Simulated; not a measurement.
# ClBi2EuO4, r2SCAN: a self-consistent calculation at fixed positions

Program: an electronic-structure code (development build), plane waves with its own PAW datasets. The cell is a known structure type with other elements put in, then strained and with its atoms displaced. It was generated, and needn't be a real material.

## Input

Lengths are in Å, energies in eV and positions fractional. Keys for the starting density, mixing and convergence are left out.

```yaml
crystal:
  lattice:
    - [3.929271, -0.087237, -0.016825]
    - [-0.087237, 3.612488, 0.050934]
    - [-0.039586, 0.119841, 8.951858]
  atoms:
    - { symbol: Cl, position: [0.006933, 0.015394, 0.496421] }
    - { symbol: Bi, position: [0.513211, 0.501115, 0.727612] }
    - { symbol: Bi, position: [0.510073, 0.485214, 0.272455] }
    - { symbol: Eu, position: [0.002476, 0.003124, 0.003136] }
    - { symbol: O, position: [0.496646, 0.000782, 0.849149] }
    - { symbol: O, position: [0.988426, 0.502165, 0.84822] }
    - { symbol: O, position: [0.500839, 0.001068, 0.152685] }
    - { symbol: O, position: [0.997053, 0.483128, 0.152297] }
kpoints:
  mp_grid: { grid: [5, 5, 2], shift: [0.0, 0.0, 0.0] }
magnetization:
  spin_polarized: false
scf:
  occupations: { method: fermi_dirac }
  lower_state_search: standard
hamiltonian:
  pseudopotentials: { kind: paw }
  xc: r2scan
basis:
  ecutwfc: 500
```

## Result

- Free energy: -36958.8199 eV per cell, -4619.8525 eV per atom (its zero depends on the PAW datasets)
- Energy extrapolated to zero smearing: -36958.8151 eV per cell
- Valence electrons: 78
- k-points at the start of the run: 26
- Spin: not polarised

Electrons near each atom are the smooth valence density's integral over a sphere (radii in Å: Cl 1.28, Bi 1.40, Eu 1.40, O 0.95). The spheres may overlap, only waves up to 11 Å⁻¹ are summed, and the values aren't ionic charges.

| Atom | Electrons |
|---|---|
| Cl 1 | 6.22 |
| Bi 2 | 12.87 |
| Bi 3 | 12.87 |
| Eu 4 | 14.96 |
| O 5 | 5.82 |
| O 6 | 5.79 |
| O 7 | 5.83 |
| O 8 | 5.80 |

Long-wave Fourier components of the smooth valence density, as the integral over the cell of the density times exp(-iG·r), in electrons:

| h k l | d, Å | Re | Im |
|---|---|---|---|
| 0 0 1 | 8.949 | 18.8 | -0.50 |
| 0 0 2 | 4.474 | -9.83 | -0.19 |
| 1 0 0 | 3.926 | -3.05 | 1.42 |
| 0 1 0 | 3.609 | -2.89 | -1.94 |
| 1 0 -1 | 3.606 | 9.74 | 0.35 |
| 1 0 1 | 3.585 | 9.13 | -0.23 |
| 0 1 1 | 3.379 | 7.81 | -0.38 |
| 0 1 -1 | 3.316 | 10.4 | 0.37 |
| 0 0 3 | 2.983 | -4.93 | -0.61 |
| 1 0 -2 | 2.962 | 27.9 | -1.21 |
| 1 0 2 | 2.940 | 27.5 | -1.71 |
| 0 1 2 | 2.847 | 26.3 | 0.05 |
| 0 1 -2 | 2.772 | 26.1 | 0.46 |
| 1 -1 0 | 2.720 | 8.68 | -1.53 |

This state isn't known to be the ground state. Spin polarisation was switched off, and a magnetic state may lie much lower.
